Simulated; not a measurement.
# Hf2Zn4, PBE: a self-consistent calculation at fixed positions

Program: an electronic-structure code (development build), plane waves with its own PAW datasets. The cell is a known structure type with other elements put in, at an estimated volume. It was generated, and needn't be a real material.

## Input

Lengths are in Å, energies in eV and positions fractional. Keys for the starting density, mixing and convergence are left out.

```yaml
crystal:
  lattice:
    - [0.0, 3.811744, 3.811744]
    - [3.811744, 0.0, 3.811744]
    - [3.811744, 3.811744, 0.0]
  atoms:
    - { symbol: Hf, position: [0.0, 0.0, 0.0] }
    - { symbol: Hf, position: [0.25, 0.25, 0.25] }
    - { symbol: Zn, position: [0.625, 0.625, 0.625] }
    - { symbol: Zn, position: [0.125, 0.625, 0.625] }
    - { symbol: Zn, position: [0.625, 0.625, 0.125] }
    - { symbol: Zn, position: [0.625, 0.125, 0.625] }
kpoints:
  mp_grid: { grid: [4, 4, 4], shift: [0.0, 0.0, 0.0] }
magnetization:
  spin_polarized: false
scf:
  occupations: { method: fermi_dirac }
  lower_state_search: "off"
hamiltonian:
  pseudopotentials: { kind: paw }
  xc: pbe
basis:
  ecutwfc: 420
```

## Result

- Free energy: -44719.7753 eV per cell, -7453.2959 eV per atom (its zero depends on the PAW datasets)
- Energy extrapolated to zero smearing: -44719.6656 eV per cell
- Valence electrons: 100
- k-points at the start of the run: 8
- Spin: not polarised

Electrons near each atom are the smooth valence density's integral over a sphere (radii in Å: Hf 1.40, Zn 1.40). The spheres may overlap, only waves up to 11 Å⁻¹ are summed, and the values aren't ionic charges.

| Atom | Electrons |
|---|---|
| Hf 1 | 23.83 |
| Hf 2 | 23.83 |
| Zn 3 | 11.36 |
| Zn 4 | 11.36 |
| Zn 5 | 11.36 |
| Zn 6 | 11.36 |

Long-wave Fourier components of the smooth valence density, as its integral over the cell times exp(-iG·r), in electrons:

| h k l | d, Å | Re | Im |
|---|---|---|---|
| 0 1 0 | 4.401 | 6.96 | -6.96 |
| 1 0 0 | 4.401 | 6.96 | -6.96 |
| 0 0 1 | 4.401 | 6.96 | -6.96 |
| 1 1 1 | 4.401 | 6.96 | 6.96 |
| 0 1 -1 | 2.695 | 32.0 | 0.00 |
| 1 0 -1 | 2.695 | 32.0 | 0.00 |
| 1 2 1 | 2.695 | 32.0 | 0.00 |
| 1 -1 0 | 2.695 | 32.0 | 0.00 |
| 2 1 1 | 2.695 | 32.0 | 0.00 |
| 1 1 2 | 2.695 | 32.0 | 0.00 |
| 0 2 1 | 2.299 | 24.1 | 24.1 |
| 1 -1 1 | 2.299 | 24.1 | -24.1 |
| 1 -1 -1 | 2.299 | 24.1 | 24.1 |
| 2 0 1 | 2.299 | 24.1 | 24.1 |

This state isn't known to be the ground state.
